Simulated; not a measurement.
# Ag4Cd8Au4Cu4Zn2Sn2S8, r2SCAN: a self-consistent calculation at fixed positions

Program: an electronic-structure code (development build), plane waves with its own PAW datasets. The cell is a stack of two films. It was generated, and needn't be a real material.

## Input

Lengths are in Å, energies in eV and positions fractional. Keys for the starting density, mixing and convergence are left out.

```yaml
crystal:
  lattice:
    - [5.893479, 0.043475, -0.007002]
    - [-0.036469, -4.986114, -0.072452]
    - [-0.023674, 0.29201, 19.870013]
  atoms:
    - { symbol: Ag, position: [0.232814, 0.323614, 0.059335] }
    - { symbol: Ag, position: [0.738845, 0.832407, 0.177318] }
    - { symbol: Ag, position: [0.237233, 0.319195, 0.292465] }
    - { symbol: Ag, position: [0.745851, 0.821585, 0.410391] }
    - { symbol: Cd, position: [0.492426, 0.828595, 0.058824] }
    - { symbol: Cd, position: [0.985032, 0.311815, 0.176098] }
    - { symbol: Cd, position: [0.481919, 0.825444, 0.293106] }
    - { symbol: Cd, position: [0.995881, 0.321522, 0.410514] }
    - { symbol: Cd, position: [0.988053, 0.817336, 0.058913] }
    - { symbol: Cd, position: [0.492226, 0.32825, 0.177191] }
    - { symbol: Cd, position: [0.989713, 0.814698, 0.294044] }
    - { symbol: Cd, position: [0.498943, 0.329276, 0.410932] }
    - { symbol: Au, position: [0.73565, 0.319842, 0.057131] }
    - { symbol: Au, position: [0.242748, 0.826255, 0.175276] }
    - { symbol: Au, position: [0.744451, 0.33234, 0.292587] }
    - { symbol: Au, position: [0.237749, 0.832515, 0.410205] }
    - { symbol: Cu, position: [0.186901, 0.138358, 0.57193] }
    - { symbol: Cu, position: [0.688431, 0.639416, 0.831804] }
    - { symbol: Cu, position: [0.692972, 0.140977, 0.707014] }
    - { symbol: Cu, position: [0.188817, 0.631499, 0.959636] }
    - { symbol: Zn, position: [0.196002, 0.647567, 0.702366] }
    - { symbol: Zn, position: [0.686921, 0.140862, 0.961306] }
    - { symbol: Sn, position: [0.68809, 0.632812, 0.576152] }
    - { symbol: Sn, position: [0.188997, 0.144863, 0.833347] }
    - { symbol: S, position: [0.951113, 0.379107, 0.510481] }
    - { symbol: S, position: [0.4446, 0.873481, 0.766487] }
    - { symbol: S, position: [0.436023, 0.381791, 0.640668] }
    - { symbol: S, position: [0.933514, 0.882941, 0.898799] }
    - { symbol: S, position: [0.428114, 0.897678, 0.509206] }
    - { symbol: S, position: [0.939711, 0.394186, 0.767393] }
    - { symbol: S, position: [0.941218, 0.895055, 0.640308] }
    - { symbol: S, position: [0.442409, 0.394166, 0.898212] }
kpoints:
  mp_grid: { grid: [3, 4, 1], shift: [0.5, 0.5, 0.5] }
magnetization:
  spin_polarized: false
scf:
  occupations: { method: fermi_dirac, width: 0.0218 }
  lower_state_search: "off"
hamiltonian:
  pseudopotentials: { kind: paw }
  xc: r2scan
basis:
  ecutwfc: 500
```

## Result

- Free energy: -201718.1308 eV per cell, -6303.6916 eV per atom (its zero depends on the PAW datasets)
- Energy extrapolated to zero smearing: -201718.1265 eV per cell
- Valence electrons: 488
- k-points at the start of the run: 6
- Spin: not polarised

Electrons near each atom are the smooth valence density's integral over a sphere (radii in Å: Ag 1.40, Cd 1.40, Au 1.40, Cu 1.40, Zn 1.40, Sn 1.40, S 1.32). The spheres may overlap, only waves up to 11 Å⁻¹ are summed, and the values aren't ionic charges.

| Atom | Electrons |
|---|---|
| Ag 1 | 18.16 |
| Ag 2 | 18.23 |
| Ag 3 | 18.22 |
| Ag 4 | 18.16 |
| Cd 5 | 18.88 |
| Cd 6 | 18.95 |
| Cd 7 | 18.92 |
| Cd 8 | 19.32 |
| Cd 9 | 18.92 |
| Cd 10 | 18.94 |
| Cd 11 | 18.94 |
| Cd 12 | 18.81 |
| Au 13 | 18.21 |
| Au 14 | 18.01 |
| Au 15 | 18.02 |
| Au 16 | 18.10 |
| Cu 17 | 18.84 |
| Cu 18 | 18.77 |
| Cu 19 | 18.75 |
| Cu 20 | 18.69 |
| Zn 21 | 11.58 |
| Zn 22 | 11.96 |
| Sn 23 | 12.47 |
| Sn 24 | 12.49 |
| S 25 | 5.89 |
| S 26 | 5.57 |
| S 27 | 5.56 |
| S 28 | 5.55 |
| S 29 | 5.59 |
| S 30 | 5.57 |
| S 31 | 5.56 |
| S 32 | 5.60 |

Long-wave Fourier components of the smooth valence density, as its integral over the cell times exp(-iG·r), in electrons:

| h k l | d, Å | Re | Im |
|---|---|---|---|
| 0 0 1 | 19.864 | 20.2 | -104 |
| 0 0 2 | 9.932 | -16.3 | -2.97 |
| 0 0 3 | 6.621 | 21.4 | -35.7 |
| 1 0 0 | 5.893 | 1.66 | 0.48 |
| 1 0 -1 | 5.654 | 5.61 | 5.13 |
| 1 0 1 | 5.646 | -8.68 | -2.67 |
| 1 0 -2 | 5.074 | 10.9 | -17.8 |
| 1 0 2 | 5.062 | 5.17 | -18.1 |
| 0 1 0 | 4.984 | 0.14 | -1.44 |
| 0 0 4 | 4.966 | -15.2 | -10.8 |
| 0 1 -1 | 4.868 | -11.0 | 14.4 |
| 0 1 1 | 4.801 | -9.09 | 14.1 |
| 0 1 -2 | 4.508 | 10.3 | 15.2 |
| 1 0 -3 | 4.408 | -13.3 | -10.4 |

This state isn't known to be the ground state.
